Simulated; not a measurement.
# Rh3Pa, r2SCAN: a self-consistent calculation at fixed positions

Program: an electronic-structure code (development build), plane waves with its own PAW datasets. The cell is strained, with displaced atoms. It was generated, and needn't be a real material.

## Input

Lengths are in Å, energies in eV and positions fractional. Keys for the starting density, mixing and convergence are left out.

```yaml
crystal:
  lattice:
    - [3.927681, 0.073934, -0.030492]
    - [0.073934, 4.089067, 0.091763]
    - [-0.030492, 0.091763, 4.005933]
  atoms:
    - { symbol: Rh, position: [0.008141, 0.518666, 0.502487], spin: 1.0 }
    - { symbol: Rh, position: [0.500993, 0.996901, 0.51054], spin: 1.0 }
    - { symbol: Rh, position: [0.498754, 0.499084, 0.002324], spin: 1.0 }
    - { symbol: Pa, position: [0.001173, 0.001309, 0.999798] }
kpoints:
  mp_grid: { grid: [5, 5, 5], shift: [0.0, 0.0, 0.0] }
magnetization:
  spin_polarized: true
scf:
  occupations: { method: gaussian, width: 0.1735 }
hamiltonian:
  pseudopotentials: { kind: paw }
  xc: r2scan
basis:
  ecutwfc: 500
```

## Result

- Free energy: -32906.9531 eV per cell, -8226.7383 eV per atom (its zero depends on the PAW datasets)
- Energy extrapolated to zero smearing: -32906.9239 eV per cell
- Valence electrons: 64
- k-points at the start of the run: 63
- Spin: collinear, with every site's spin moment under 0.01 μB

Electrons near each atom are the smooth valence density's integral over a sphere (radii in Å: Rh 1.40, Pa 1.40). The spheres may overlap, only waves up to 11 Å⁻¹ are summed, and the values aren't ionic charges.

| Atom | Electrons |
|---|---|
| Rh 1 | 16.50 |
| Rh 2 | 16.54 |
| Rh 3 | 16.51 |
| Pa 4 | 9.97 |

Long-wave Fourier components of the smooth valence density, as its integral over the cell times exp(-iG·r), in electrons:

| h k l | d, Å | Re | Im |
|---|---|---|---|
| 0 1 0 | 4.084 | -5.80 | 1.67 |
| 0 0 1 | 4.003 | -5.88 | 0.89 |
| 1 0 0 | 3.925 | -5.95 | -0.73 |
| 0 1 1 | 2.926 | -6.15 | -0.83 |
| 1 1 0 | 2.884 | -5.92 | 1.69 |
| 1 0 -1 | 2.826 | -6.06 | 0.70 |
| 0 1 -1 | 2.795 | -6.05 | -2.14 |
| 1 0 1 | 2.780 | -6.04 | -0.02 |
| 1 -1 0 | 2.779 | -6.01 | -0.40 |
| 1 1 1 | 2.363 | 27.7 | -2.03 |
| 1 -1 -1 | 2.330 | 27.3 | 1.15 |
| 1 1 -1 | 2.318 | 27.0 | -0.41 |
| 1 -1 1 | 2.238 | 25.7 | -0.42 |
| 0 2 0 | 2.042 | 22.1 | -1.28 |

This state isn't known to be the ground state.
